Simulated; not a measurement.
# CrF6Mg, PBE: a self-consistent calculation at fixed positions

Program: an electronic-structure code (development build), plane waves with its own PAW datasets. The cell is strained, with displaced atoms. It was generated, and needn't be a real material.

## Input

Lengths are in Å, energies in eV and positions fractional. Keys for the starting density, mixing and convergence are left out.

```yaml
crystal:
  lattice:
    - [4.885825, -0.004677, 0.013356]
    - [-2.446963, 4.239421, -0.018832]
    - [0.014194, -2.836796, 4.273731]
  atoms:
    - { symbol: Cr, position: [0.025963, 0.011738, 0.013965] }
    - { symbol: F, position: [0.253551, 0.899951, 0.760454] }
    - { symbol: F, position: [0.866777, 0.10489, 0.762543] }
    - { symbol: F, position: [0.655723, 0.519837, 0.759521] }
    - { symbol: F, position: [0.760311, 0.100099, 0.252281] }
    - { symbol: F, position: [0.157606, 0.910027, 0.257618] }
    - { symbol: F, position: [0.346885, 0.498675, 0.246624] }
    - { symbol: Mg, position: [0.511701, 0.009468, 0.508517] }
kpoints:
  mp_grid: { grid: [5, 5, 4], shift: [0.0, 0.0, 0.0] }
magnetization:
  spin_polarized: false
scf:
  occupations: { method: fermi_dirac }
  lower_state_search: "off"
hamiltonian:
  pseudopotentials: { kind: paw }
  xc: pbe
basis:
  ecutwfc: 420
```

## Result

- Free energy: -10156.4972 eV per cell, -1269.5622 eV per atom (its zero depends on the PAW datasets)
- Energy extrapolated to zero smearing: -10156.3212 eV per cell
- Valence electrons: 66
- k-points at the start of the run: 51
- Spin: not polarised

Electrons near each atom are the smooth valence density's integral over a sphere (radii in Å: Cr 1.40, F 0.96, Mg 1.40). The spheres may overlap, only waves up to 11 Å⁻¹ are summed, and the values aren't ionic charges.

| Atom | Electrons |
|---|---|
| Cr 1 | 15.60 |
| F 2 | 6.78 |
| F 3 | 6.76 |
| F 4 | 6.76 |
| F 5 | 6.77 |
| F 6 | 6.78 |
| F 7 | 6.79 |
| Mg 8 | 10.99 |

Long-wave Fourier components of the smooth valence density, as its integral over the cell times exp(-iG·r), in electrons:

| h k l | d, Å | Re | Im |
|---|---|---|---|
| 0 0 1 | 4.266 | 3.84 | -0.53 |
| 0 1 -1 | 4.029 | 3.61 | 0.40 |
| 1 0 0 | 4.018 | 3.41 | -1.60 |
| 1 -1 0 | 4.013 | 3.82 | -0.14 |
| 1 -1 1 | 3.545 | 24.6 | -1.64 |
| 1 0 -1 | 3.525 | 24.5 | -0.89 |
| 0 1 0 | 3.523 | 24.8 | -0.98 |
| 0 1 -2 | 2.560 | 8.67 | -0.32 |
| 1 0 1 | 2.554 | 8.24 | -2.40 |
| 1 -1 -1 | 2.544 | 8.83 | 0.07 |
| 1 -2 1 | 2.447 | 1.72 | -1.39 |
| 1 1 -1 | 2.443 | 1.72 | -1.48 |
| 2 -1 0 | 2.443 | 1.71 | -0.95 |
| 1 -1 2 | 2.198 | 0.69 | -1.78 |

This state isn't known to be the ground state.
